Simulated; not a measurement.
# Rb2Cl2O8, r2SCAN: a self-consistent calculation at fixed positions

Program: an electronic-structure code (development build), plane waves with its own PAW datasets. The cell is a slab in vacuum. It was generated, and needn't be a real material.

## Input

Lengths are in Å, energies in eV and positions fractional. Keys for the starting density, mixing and convergence are left out.

```yaml
crystal:
  lattice:
    - [5.153206, 0.0, 0.0]
    - [-2.307081, -11.414193, 0.0]
    - [0.0, 0.0, 19.74832273]
  atoms:
    - { symbol: Rb, position: [0.216883, 0.23972, 0.4742845] }
    - { symbol: Rb, position: [0.547503, 0.877436, 0.56095424] }
    - { symbol: Cl, position: [0.068543, 0.936058, 0.4304163] }
    - { symbol: Cl, position: [0.371357, 0.560158, 0.51421227] }
    - { symbol: O, position: [0.372074, 0.022958, 0.43919092] }
    - { symbol: O, position: [0.669224, 0.640836, 0.53099251] }
    - { symbol: O, position: [0.992664, 0.82863, 0.47812625] }
    - { symbol: O, position: [0.337733, 0.454241, 0.5695837] }
    - { symbol: O, position: [0.357745, 0.514337, 0.4410225] }
    - { symbol: O, position: [0.648826, 0.140513, 0.52404621] }
    - { symbol: O, position: [0.844733, 0.015073, 0.43988] }
    - { symbol: O, position: [0.174836, 0.644351, 0.52882413] }
kpoints:
  mp_grid: { grid: [4, 2, 1], shift: [0.5, 0.5, 0.0] }
magnetization:
  spin_polarized: false
scf:
  occupations: { method: fermi_dirac }
  lower_state_search: "off"
hamiltonian:
  pseudopotentials: { kind: paw }
  xc: r2scan
efield:
  axis: 3
  dipole_correction: true
basis:
  ecutwfc: 500
```

## Result

- Free energy: -13250.6280 eV per cell, -1104.2190 eV per atom (its zero depends on the PAW datasets)
- Energy extrapolated to zero smearing: -13250.4904 eV per cell
- Valence electrons: 80
- k-points at the start of the run: 4
- Spin: not polarised

Electrons near each atom are the smooth valence density's integral over a sphere (radii in Å: Rb 1.40, Cl 1.28, O 0.95). The spheres may overlap, only waves up to 11 Å⁻¹ are summed, and the values aren't ionic charges.

| Atom | Electrons |
|---|---|
| Rb 1 | 7.45 |
| Rb 2 | 7.44 |
| Cl 3 | 7.59 |
| Cl 4 | 8.40 |
| O 5 | 5.52 |
| O 6 | 5.57 |
| O 7 | 5.71 |
| O 8 | 5.61 |
| O 9 | 5.74 |
| O 10 | 5.24 |
| O 11 | 5.62 |
| O 12 | 5.69 |

Long-wave Fourier components of the smooth valence density, as its integral over the cell times exp(-iG·r), in electrons:

| h k l | d, Å | Re | Im |
|---|---|---|---|
| 0 0 1 | 19.748 | -75.5 | -2.19 |
| 0 1 0 | 11.414 | 5.58 | 9.72 |
| 0 1 1 | 9.882 | -7.12 | -16.0 |
| 0 1 -1 | 9.882 | -2.36 | -2.30 |
| 0 0 2 | 9.874 | 62.9 | 3.78 |
| 0 1 2 | 7.468 | 6.98 | 19.9 |
| 0 1 -2 | 7.468 | -1.97 | -4.68 |
| 0 0 3 | 6.583 | -45.3 | -4.36 |
| 0 2 0 | 5.707 | 15.5 | -6.41 |
| 0 1 3 | 5.702 | -5.61 | -20.9 |
| 0 1 -3 | 5.702 | 6.44 | 9.82 |
| 0 2 1 | 5.483 | -13.4 | 2.72 |
| 0 2 -1 | 5.483 | -13.7 | 11.3 |
| 1 0 0 | 5.051 | -8.77 | -13.7 |

This state isn't known to be the ground state.
